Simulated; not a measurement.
# Si2DyAu2, r2SCAN: a self-consistent calculation at fixed positions

Program: an electronic-structure code (development build), plane waves with its own PAW datasets. The cell is disordered. It was generated, and needn't be a real material.

## Input

Lengths are in Å, energies in eV and positions fractional. Keys for the starting density, mixing and convergence are left out.

```yaml
crystal:
  lattice:
    - [5.048676, 0.874011, 0.035558]
    - [0.333434, 4.669332, -0.81839]
    - [0.432065, 0.240842, 4.263542]
  atoms:
    - { symbol: Si, position: [0.495492, 0.543764, 0.950661] }
    - { symbol: Si, position: [0.577215, 0.013696, 0.99579] }
    - { symbol: Dy, position: [0.217756, 0.989757, 0.552323] }
    - { symbol: Au, position: [0.703462, 0.351709, 0.399913] }
    - { symbol: Au, position: [0.993064, 0.644389, 0.06201] }
kpoints:
  mp_grid: { grid: [4, 4, 4], shift: [0.0, 0.5, 0.0] }
magnetization:
  spin_polarized: false
scf:
  occupations: { method: gaussian, width: 0.014 }
  lower_state_search: standard
hamiltonian:
  pseudopotentials: { kind: paw }
  xc: r2scan
basis:
  ecutwfc: 500
```

## Result

- Free energy: -38219.6034 eV per cell, -7643.9207 eV per atom (its zero depends on the PAW datasets)
- Energy extrapolated to zero smearing: -38219.6022 eV per cell
- Valence electrons: 66
- k-points at the start of the run: 32
- Spin: not polarised

Electrons near each atom are the smooth valence density's integral over a sphere (radii in Å: Si 1.40, Dy 1.40, Au 1.40). The spheres may overlap, only waves up to 11 Å⁻¹ are summed, and the values aren't ionic charges.

| Atom | Electrons |
|---|---|
| Si 1 | 3.69 |
| Si 2 | 3.60 |
| Dy 3 | 17.85 |
| Au 4 | 18.09 |
| Au 5 | 18.01 |

Long-wave Fourier components of the smooth valence density, as its integral over the cell times exp(-iG·r), in electrons:

| h k l | d, Å | Re | Im |
|---|---|---|---|
| 1 0 0 | 4.926 | 9.72 | 0.81 |
| 0 1 0 | 4.572 | -2.53 | 1.28 |
| 0 0 1 | 4.221 | -8.69 | -8.60 |
| 1 1 0 | 3.871 | 8.13 | -7.70 |
| 1 0 1 | 3.465 | 21.7 | 1.38 |
| 0 1 -1 | 3.345 | -11.1 | 5.60 |
| 1 -1 0 | 2.997 | -12.1 | -30.7 |
| 1 0 -1 | 2.996 | -1.51 | 5.45 |
| 0 1 1 | 2.904 | -14.8 | 25.5 |
| 1 1 -1 | 2.859 | -23.1 | 24.5 |
| 1 1 1 | 2.847 | -13.3 | 20.1 |
| 1 -1 1 | 2.684 | -6.68 | 16.9 |
| 2 0 0 | 2.463 | -7.54 | -8.97 |
| 2 1 0 | 2.439 | -15.6 | 11.2 |

This state isn't known to be the ground state.
